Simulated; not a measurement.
# ReCs2Br6, PBE: a self-consistent calculation at fixed positions

Program: an electronic-structure code (development build), plane waves with its own PAW datasets. The cell is a known structure type with other elements put in, then strained and with its atoms displaced. It was generated, and needn't be a real material.

## Input

Lengths are in Å, energies in eV and positions fractional. Keys for the starting density, mixing and convergence are left out.

```yaml
crystal:
  lattice:
    - [-0.044866, 4.9706, 4.962296]
    - [5.239682, -0.117537, 5.034968]
    - [5.209794, 5.013384, -0.08765]
  atoms:
    - { symbol: Re, position: [0.982478, 0.005874, 0.008305] }
    - { symbol: Cs, position: [0.23662, 0.24916, 0.268979] }
    - { symbol: Cs, position: [0.752386, 0.7471, 0.729265] }
    - { symbol: Br, position: [0.791477, 0.206857, 0.227045] }
    - { symbol: Br, position: [0.215143, 0.761567, 0.259366] }
    - { symbol: Br, position: [0.22637, 0.776475, 0.7666] }
    - { symbol: Br, position: [0.755372, 0.228983, 0.770772] }
    - { symbol: Br, position: [0.222212, 0.243873, 0.76017] }
    - { symbol: Br, position: [0.770423, 0.767291, 0.221734] }
kpoints:
  mp_grid: { grid: [3, 3, 3], shift: [0.5, 0.5, 0.0] }
magnetization:
  spin_polarized: false
scf:
  occupations: { method: fermi_dirac }
  lower_state_search: "off"
hamiltonian:
  pseudopotentials: { kind: paw }
  xc: pbe
basis:
  ecutwfc: 420
```

## Result

- Free energy: -38915.3714 eV per cell, -4323.9302 eV per atom (its zero depends on the PAW datasets)
- Energy extrapolated to zero smearing: -38915.2198 eV per cell
- Valence electrons: 75
- k-points at the start of the run: 14
- Spin: not polarised

Electrons near each atom are the smooth valence density's integral over a sphere (radii in Å: Re 1.40, Cs 1.40, Br 1.40). The spheres may overlap, only waves up to 11 Å⁻¹ are summed, and the values aren't ionic charges.

| Atom | Electrons |
|---|---|
| Re 1 | 14.21 |
| Cs 2 | 6.71 |
| Cs 3 | 6.71 |
| Br 4 | 6.42 |
| Br 5 | 6.21 |
| Br 6 | 6.20 |
| Br 7 | 6.26 |
| Br 8 | 6.22 |
| Br 9 | 6.33 |

Long-wave Fourier components of the smooth valence density, as the integral over the cell of the density times exp(-iG·r), in electrons:

| h k l | d, Å | Re | Im |
|---|---|---|---|
| 0 1 0 | 5.988 | 16.9 | -0.27 |
| 0 0 1 | 5.942 | 14.1 | -0.52 |
| 1 0 0 | 5.870 | 18.4 | 1.32 |
| 1 1 1 | 5.803 | 16.9 | 0.42 |
| 0 1 1 | 5.247 | 11.1 | -2.45 |
| 1 0 1 | 5.048 | 10.4 | 0.70 |
| 1 1 0 | 5.040 | 10.5 | 1.66 |
| 1 -1 0 | 3.665 | 11.1 | 2.37 |
| 1 0 -1 | 3.641 | 10.5 | 4.04 |
| 1 2 1 | 3.629 | 10.8 | 0.23 |
| 0 1 -1 | 3.625 | 10.4 | 0.19 |
| 1 1 2 | 3.612 | 10.2 | 1.16 |
| 2 1 1 | 3.512 | 10.2 | 0.29 |
| 0 2 1 | 3.160 | 7.37 | -1.57 |

This state isn't known to be the ground state.
